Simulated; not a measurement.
# F6FeNb, PBE +U: a self-consistent calculation at fixed positions

Program: an electronic-structure code (development build), plane waves with its own PAW datasets. The cell is strained, with displaced atoms. It was generated, and needn't be a real material.

## Input

Lengths are in Å, energies in eV and positions fractional. Keys for the starting density, mixing and convergence are left out.

```yaml
crystal:
  lattice:
    - [5.583304, 0.073969, 0.008223]
    - [-2.727593, 4.730054, 0.071261]
    - [-2.763183, 1.627348, 4.762718]
  atoms:
    - { symbol: F, position: [0.344856, 0.255229, 0.243615] }
    - { symbol: F, position: [0.756193, 0.845694, 0.269146] }
    - { symbol: F, position: [0.164316, 0.666532, 0.242341] }
    - { symbol: F, position: [0.672208, 0.729585, 0.743625] }
    - { symbol: F, position: [0.266059, 0.173493, 0.755676] }
    - { symbol: F, position: [0.839539, 0.343194, 0.725449] }
    - { symbol: Fe, position: [0.017424, 0.990458, 0.009345] }
    - { symbol: Nb, position: [0.510658, 0.505419, 0.487218] }
kpoints:
  mp_grid: { grid: [4, 4, 4], shift: [0.5, 0.5, 0.5] }
magnetization:
  spin_polarized: true
scf:
  occupations: { method: fermi_dirac }
hamiltonian:
  pseudopotentials: { kind: paw }
  xc: pbe
  hubbard:
    projectors: all-electron-ortho-atomic
    sites: [{ species: Fe, l: d, u_eff: 5.81 }]
basis:
  ecutwfc: 420
```

## Result

- Free energy: -13886.0122 eV per cell, -1735.7515 eV per atom (its zero depends on the PAW datasets)
- Energy extrapolated to zero smearing: -13885.9365 eV per cell
- Valence electrons: 71
- k-points at the start of the run: 32
- Spin: collinear
- Total spin moment of the cell: about 3.0 μB

Electrons near each atom are the smooth valence density's integral over a sphere (radii in Å: F 0.96, Fe 1.40, Nb 1.40). The spheres may overlap, only waves up to 11 Å⁻¹ are summed, and the values aren't ionic charges. The spin moments are the program's own, from other spheres that don't overlap.

| Atom | Electrons | Spin moment, μB |
|---|---|---|
| F 1 | 6.73 | 0.01 |
| F 2 | 6.74 | 0.00 |
| F 3 | 6.76 | 0.02 |
| F 4 | 6.72 | 0.01 |
| F 5 | 6.72 | 0.01 |
| F 6 | 6.73 | -0.01 |
| Fe 7 | 15.31 | 3.35 |
| Nb 8 | 11.60 | -0.46 |

Eigenvalues of the Hubbard occupation matrices (spin up; spin down):

- Fe 7 3d: 0.99 0.99 1.00 1.00 1.00; 0.03 0.03 0.05 0.08 0.99

Long-wave Fourier components of the smooth valence density, as its integral over the cell times exp(-iG·r), in electrons:

| h k l | d, Å | Re | Im |
|---|---|---|---|
| 0 0 1 | 4.740 | 2.87 | -1.51 |
| 1 0 0 | 4.636 | 3.75 | -0.56 |
| 1 -1 -1 | 4.534 | 3.03 | -1.84 |
| 0 1 0 | 4.475 | 2.96 | 0.83 |
| 0 1 1 | 4.017 | 29.8 | -1.33 |
| 1 0 -1 | 3.986 | 29.2 | -4.11 |
| 1 -1 0 | 3.931 | 29.7 | -3.88 |
| 1 0 1 | 2.897 | 9.26 | -4.10 |
| 1 -1 -2 | 2.868 | 9.80 | -3.24 |
| 0 1 -1 | 2.807 | 9.61 | 1.64 |
| 1 1 0 | 2.793 | 3.98 | -0.12 |
| 2 -1 -1 | 2.791 | 5.05 | -3.74 |
| 1 -2 -1 | 2.729 | 2.17 | 0.52 |
| 0 1 2 | 2.477 | 4.08 | 0.78 |

This state isn't known to be the ground state.
